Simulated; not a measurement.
# CdTi, PBE: a self-consistent calculation at fixed positions

Program: an electronic-structure code (development build), plane waves with its own PAW datasets. The system is an isolated atom, molecule or cluster in a periodic box.

## Input

Lengths are in Å, energies in eV and positions fractional. Keys for the starting density, mixing and convergence are left out.

```yaml
crystal:
  lattice:
    - [10.092183, 0.0, 0.0]
    - [0.0, 9.468224, 0.0]
    - [0.0, 0.0, 9.804271]
  atoms:
    - { symbol: Cd, position: [0.745679, 0.521652, 0.822922] }
    - { symbol: Ti, position: [0.903035, 0.76672, 0.038868] }
kpoints:
  mp_grid: { grid: [1, 1, 1], shift: [0.0, 0.0, 0.0] }
magnetization:
  spin_polarized: false
scf:
  occupations: { method: fermi_dirac }
  lower_state_search: "off"
hamiltonian:
  pseudopotentials: { kind: paw }
  xc: pbe
basis:
  ecutwfc: 420
```

## Result

- Free energy: -10747.4212 eV per cell, -5373.7106 eV per atom (its zero depends on the PAW datasets)
- Energy extrapolated to zero smearing: -10747.1371 eV per cell
- Valence electrons: 32
- k-points at the start of the run: 1
- Spin: not polarised

Electrons near each atom are the smooth valence density's integral over a sphere (radii in Å: Cd 1.40, Ti 1.40). The spheres may overlap, only waves up to 11 Å⁻¹ are summed, and the values aren't ionic charges.

| Atom | Electrons |
|---|---|
| Cd 1 | 18.59 |
| Ti 2 | 10.32 |

Long-wave Fourier components of the smooth valence density, as its integral over the cell times exp(-iG·r), in electrons:

| h k l | d, Å | Re | Im |
|---|---|---|---|
| 1 0 0 | 10.092 | 8.71 | 25.6 |
| 0 0 1 | 9.804 | 19.3 | 14.4 |
| 0 1 0 | 9.468 | -17.7 | 13.7 |
| 1 0 1 | 7.032 | -6.79 | 11.5 |
| 1 0 -1 | 7.032 | 23.2 | 16.5 |
| 1 1 0 | 6.905 | -7.10 | -8.97 |
| 1 -1 0 | 6.905 | 9.87 | -26.0 |
| 0 1 1 | 6.811 | -6.65 | -5.23 |
| 0 1 -1 | 6.811 | -7.25 | 27.7 |
| 1 1 1 | 5.646 | 12.2 | 0.19 |
| 1 1 -1 | 5.646 | -23.3 | 1.26 |
| 1 -1 1 | 5.646 | 21.4 | -14.0 |
| 1 -1 -1 | 5.646 | -6.17 | -16.0 |
| 2 0 0 | 5.046 | -13.8 | 8.07 |

This state isn't known to be the ground state.
